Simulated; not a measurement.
# La4I2Co4, r2SCAN +U: a self-consistent calculation at fixed positions

Program: an electronic-structure code (development build), plane waves with its own PAW datasets. The cell is a known structure type with other elements put in, at an estimated volume. It was generated, and needn't be a real material.

## Input

Lengths are in Å, energies in eV and positions fractional. Keys for the starting density, mixing and convergence are left out.

```yaml
crystal:
  lattice:
    - [4.122107, 0.0, 0.0]
    - [-2.061053, 3.569852, 0.0]
    - [0.0, 0.0, 18.076436]
  atoms:
    - { symbol: La, position: [0.0, 0.0, 0.39078] }
    - { symbol: La, position: [0.0, 0.0, 0.89078] }
    - { symbol: La, position: [0.0, 0.0, 0.10922] }
    - { symbol: La, position: [0.0, 0.0, 0.60922] }
    - { symbol: I, position: [0.6667, 0.3333, 0.25] }
    - { symbol: I, position: [0.3334, 0.6667, 0.75] }
    - { symbol: Co, position: [0.6667, 0.3333, 0.50262] }
    - { symbol: Co, position: [0.3334, 0.6667, 0.00262] }
    - { symbol: Co, position: [0.6667, 0.3333, 0.99738] }
    - { symbol: Co, position: [0.3333, 0.6666, 0.49738] }
kpoints:
  mp_grid: { grid: [5, 5, 1], shift: [0.0, 0.0, 0.5] }
magnetization:
  spin_polarized: false
scf:
  occupations: { method: fermi_dirac }
  lower_state_search: "off"
hamiltonian:
  pseudopotentials: { kind: paw }
  xc: r2scan
  hubbard:
    projectors: all-electron-ortho-atomic
    sites: [{ species: Co, l: d, u: 7.71, j: 0.85 }]
basis:
  ecutwfc: 500
```

## Result

- Free energy: -60625.2781 eV per cell, -6062.5278 eV per atom (its zero depends on the PAW datasets)
- Energy extrapolated to zero smearing: -60625.1893 eV per cell
- Valence electrons: 146
- k-points at the start of the run: 13
- Spin: not polarised

Electrons near each atom are the smooth valence density's integral over a sphere (radii in Å: La 1.40, I 1.40, Co 1.39). The spheres may overlap, only waves up to 11 Å⁻¹ are summed, and the values aren't ionic charges.

| Atom | Electrons |
|---|---|
| La 1 | 8.21 |
| La 2 | 8.21 |
| La 3 | 8.21 |
| La 4 | 8.21 |
| I 5 | 15.19 |
| I 6 | 15.19 |
| Co 7 | 16.74 |
| Co 8 | 16.75 |
| Co 9 | 16.75 |
| Co 10 | 16.74 |

Eigenvalues of the Hubbard occupation matrices (for one spin):

- Co 7 3d: 0.57 0.78 0.81 0.94 0.94
- Co 8 3d: 0.57 0.79 0.80 0.94 0.94
- Co 9 3d: 0.57 0.78 0.82 0.94 0.94
- Co 10 3d: 0.57 0.78 0.82 0.94 0.94

Long-wave Fourier components of the smooth valence density, as its integral over the cell times exp(-iG·r), in electrons:

| h k l | d, Å | Re | Im |
|---|---|---|---|
| 0 0 2 | 9.038 | 41.7 | 0.00 |
| 0 0 4 | 4.519 | 61.3 | 0.00 |
| 0 1 0 | 3.570 | -18.6 | 0.00 |
| 1 0 0 | 3.570 | -18.6 | 0.01 |
| 1 -1 0 | 3.570 | -18.6 | 0.01 |
| 0 1 1 | 3.502 | -18.9 | 0.01 |
| 0 1 -1 | 3.502 | 19.0 | 0.01 |
| 1 0 1 | 3.502 | 18.9 | 0.00 |
| 1 0 -1 | 3.502 | -19.0 | 0.01 |
| 1 -1 1 | 3.502 | -18.9 | 0.00 |
| 1 -1 -1 | 3.502 | 18.9 | -0.01 |
| 0 1 2 | 3.320 | -12.0 | 0.00 |
| 0 1 -2 | 3.320 | -12.0 | 0.00 |
| 1 0 2 | 3.320 | -12.0 | 0.00 |

A later search on this cell and these settings reached a lower state, so the state above isn't the ground state.
